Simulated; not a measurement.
# NaYSe2, a composed functional: a self-consistent calculation at fixed positions

Program: an electronic-structure code (development build), plane waves with its own PAW datasets. The cell is a known structure type with other elements put in, at an estimated volume, with no exact symmetry. It was generated, and needn't be a real material.

## Input

Lengths are in Å, energies in eV and positions fractional. Keys for the starting density, mixing and convergence are left out.

```yaml
crystal:
  lattice:
    - [4.08969551, -0.00326347, -0.00194252]
    - [-2.04767424, 3.55210815, 0.00229072]
    - [-2.04900318, 1.1876404, 6.78403061]
  atoms:
    - { symbol: Na, position: [0.99407, 0.962685, 0.020104] }
    - { symbol: "Y", position: [0.54697, 0.440141, 0.506654] }
    - { symbol: Se, position: [0.189507, 0.727436, 0.724991] }
    - { symbol: Se, position: [0.794603, 0.232403, 0.297119] }
kpoints:
  mp_grid: { grid: [5, 5, 3], shift: [0.0, 0.0, 0.0] }
magnetization:
  spin_polarized: false
scf:
  occupations: { method: fermi_dirac }
  lower_state_search: "off"
hamiltonian:
  pseudopotentials: { kind: paw }
  xc: { exchange: rpw86, correlation: pbe }
basis:
  ecutwfc: 420
```

## Result

- Free energy: -16393.7329 eV per cell, -4098.4332 eV per atom (its zero depends on the PAW datasets)
- Energy extrapolated to zero smearing: -16393.7329 eV per cell
- Valence electrons: 52
- k-points at the start of the run: 38
- Spin: not polarised

Electrons near each atom are the smooth valence density's integral over a sphere (radii in Å: Na 1.40, Y 1.40, Se 1.40). The spheres may overlap, only waves up to 11 Å⁻¹ are summed, and the values aren't ionic charges.

| Atom | Electrons |
|---|---|
| Na 1 | 8.24 |
| Y 2 | 9.05 |
| Se 3 | 15.23 |
| Se 4 | 15.24 |

Long-wave Fourier components of the smooth valence density, as the integral over the cell of the density times exp(-iG·r), in electrons:

| h k l | d, Å | Re | Im |
|---|---|---|---|
| 0 0 1 | 6.783 | -7.57 | -0.18 |
| 0 1 0 | 3.497 | 0.76 | -0.68 |
| 1 -1 -1 | 3.494 | -0.04 | 3.14 |
| 1 0 0 | 3.489 | 8.98 | 2.45 |
| 0 0 2 | 3.391 | -8.33 | 0.70 |
| 0 1 1 | 3.353 | -10.3 | 1.40 |
| 1 -1 0 | 3.348 | -10.9 | -3.38 |
| 1 0 -1 | 3.345 | -10.7 | -3.16 |
| 1 -1 -2 | 2.911 | 32.0 | -1.09 |
| 0 1 -1 | 2.910 | 31.4 | 8.46 |
| 1 0 1 | 2.906 | 29.5 | -2.59 |
| 0 1 2 | 2.676 | 11.1 | -1.56 |
| 1 0 -2 | 2.672 | 4.05 | 3.28 |
| 1 -1 1 | 2.672 | 12.9 | -0.47 |

This state isn't known to be the ground state.
